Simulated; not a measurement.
# Ho2Te2, PBE: a self-consistent calculation at fixed positions

Program: an electronic-structure code (development build), plane waves with its own PAW datasets. The cell matches entry 9008649 of the Crystallography Open Database, at 1.026 times its volume per atom.

## Input

Lengths are in Å, energies in eV and positions fractional. Keys for the starting density, mixing and convergence are left out.

```yaml
crystal:
  lattice:
    - [3.04997225, 6.0999445, 3.04997225]
    - [3.04997225, 0.0, 3.04997225]
    - [-3.04997225, 0.0, 3.04997225]
  atoms:
    - { symbol: Ho, position: [0.0, 0.0, 0.0], spin: 4.0 }
    - { symbol: Ho, position: [0.5, 0.0, 0.5], spin: -4.0 }
    - { symbol: Te, position: [0.0, 0.5, 0.5] }
    - { symbol: Te, position: [0.5, 0.5, 0.0] }
kpoints:
  mp_grid: { grid: [3, 5, 4], shift: [0.0, 0.0, 0.0] }
magnetization:
  spin_polarized: true
scf:
  occupations: { method: gaussian, width: 0.0591 }
hamiltonian:
  pseudopotentials: { kind: paw }
  xc: pbe
basis:
  ecutwfc: 420
```

## Result

- Free energy: -36604.5180 eV per cell, -9151.1295 eV per atom (its zero depends on the PAW datasets)
- Energy extrapolated to zero smearing: -36604.5121 eV per cell
- Valence electrons: 74
- k-points at the start of the run: 31 (the crystal's symmetry wasn't imposed)
- Spin: collinear
- Total spin moment of the cell: about 0.0 μB

Electrons near each atom are the smooth valence density's integral over a sphere (radii in Å: Ho 1.40, Te 1.40). The spheres may overlap, only waves up to 11 Å⁻¹ are summed, and the values aren't ionic charges. The spin moments are the program's own, from other spheres that don't overlap.

| Atom | Electrons | Spin moment, μB |
|---|---|---|
| Ho 1 | 18.95 | 3.32 |
| Ho 2 | 18.95 | -3.32 |
| Te 3 | 14.33 | 0.00 |
| Te 4 | 14.33 | 0.00 |

Long-wave Fourier components of the smooth valence density, as its integral over the cell times exp(-iG·r), in electrons:

| h k l | d, Å | Re | Im |
|---|---|---|---|
| 0 1 0 | 3.522 | 8.47 | 0.00 |
| 1 0 1 | 3.522 | 8.48 | 0.00 |
| 1 0 -1 | 3.522 | 8.48 | 0.00 |
| 2 1 0 | 3.522 | 8.48 | 0.00 |
| 1 1 1 | 3.050 | 46.5 | 0.00 |
| 1 1 -1 | 3.050 | 46.6 | 0.00 |
| 2 0 0 | 3.050 | 46.5 | 0.00 |
| 0 0 2 | 2.157 | 33.7 | 0.00 |
| 1 -1 1 | 2.157 | 33.7 | 0.00 |
| 1 -1 -1 | 2.157 | 33.7 | 0.00 |
| 3 1 1 | 2.157 | 33.7 | 0.00 |
| 2 2 0 | 2.157 | 33.7 | 0.00 |
| 3 1 -1 | 2.157 | 33.7 | 0.00 |
| 0 1 2 | 1.839 | 6.46 | 0.00 |

This state isn't known to be the ground state. An open f shell has many self-consistent states, and a run often ends in a higher one.
